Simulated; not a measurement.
# Tb4Co4Si4, r2SCAN: a self-consistent calculation at fixed positions

Program: an electronic-structure code (development build), plane waves with its own PAW datasets. The cell is a known structure type with other elements put in, at an estimated volume. It was generated, and needn't be a real material.

## Input

Lengths are in Å, energies in eV and positions fractional. Keys for the starting density, mixing and convergence are left out.

```yaml
crystal:
  lattice:
    - [6.907151, 0.0, 0.0]
    - [0.0, 4.182921, 0.0]
    - [0.0, 0.0, 7.128469]
  atoms:
    - { symbol: Tb, position: [0.98961, 0.25, 0.69089] }
    - { symbol: Tb, position: [0.51039, 0.75, 0.19089] }
    - { symbol: Tb, position: [0.48961, 0.25, 0.80911] }
    - { symbol: Tb, position: [0.01039, 0.75, 0.30911] }
    - { symbol: Co, position: [0.1499, 0.25, 0.0654] }
    - { symbol: Co, position: [0.3501, 0.75, 0.5654] }
    - { symbol: Co, position: [0.6499, 0.25, 0.4346] }
    - { symbol: Co, position: [0.8501, 0.75, 0.9346] }
    - { symbol: Si, position: [0.301, 0.25, 0.397] }
    - { symbol: Si, position: [0.199, 0.75, 0.897] }
    - { symbol: Si, position: [0.801, 0.25, 0.103] }
    - { symbol: Si, position: [0.699, 0.75, 0.603] }
kpoints:
  mp_grid: { grid: [3, 4, 3], shift: [0.5, 0.5, 0.0] }
magnetization:
  spin_polarized: false
scf:
  occupations: { method: fermi_dirac }
  lower_state_search: standard
hamiltonian:
  pseudopotentials: { kind: paw }
  xc: r2scan
basis:
  ecutwfc: 500
```

## Result

- Free energy: -62894.5984 eV per cell, -5241.2165 eV per atom (its zero depends on the PAW datasets)
- Energy extrapolated to zero smearing: -62894.3792 eV per cell
- Valence electrons: 160
- k-points at the start of the run: 18 (the crystal's symmetry wasn't imposed)
- Spin: not polarised

Electrons near each atom are the smooth valence density's integral over a sphere (radii in Å: Tb 1.40, Co 1.39, Si 1.40). The spheres may overlap, only waves up to 11 Å⁻¹ are summed, and the values aren't ionic charges.

| Atom | Electrons |
|---|---|
| Tb 1 | 16.88 |
| Tb 2 | 16.88 |
| Tb 3 | 16.88 |
| Tb 4 | 16.88 |
| Co 5 | 16.82 |
| Co 6 | 16.82 |
| Co 7 | 16.82 |
| Co 8 | 16.82 |
| Si 9 | 3.54 |
| Si 10 | 3.54 |
| Si 11 | 3.54 |
| Si 12 | 3.54 |

Long-wave Fourier components of the smooth valence density, as its integral over the cell times exp(-iG·r), in electrons:

| h k l | d, Å | Re | Im |
|---|---|---|---|
| 1 0 1 | 4.960 | 13.0 | 0.00 |
| 1 0 -1 | 4.960 | 13.0 | 0.00 |
| 0 1 1 | 3.608 | 22.9 | 0.00 |
| 0 1 -1 | 3.608 | -23.0 | 0.00 |
| 0 0 2 | 3.564 | 0.46 | 0.00 |
| 2 0 0 | 3.454 | 28.9 | 0.00 |
| 1 1 1 | 3.198 | -36.0 | 0.00 |
| 1 1 -1 | 3.198 | -36.0 | 0.00 |
| 1 -1 1 | 3.198 | 36.0 | 0.00 |
| 1 -1 -1 | 3.198 | 36.0 | 0.00 |
| 1 0 2 | 3.167 | -24.0 | 0.00 |
| 1 0 -2 | 3.167 | 24.0 | 0.00 |
| 2 0 1 | 3.108 | -23.6 | 0.00 |
| 2 0 -1 | 3.108 | 23.6 | 0.00 |

This state isn't known to be the ground state.
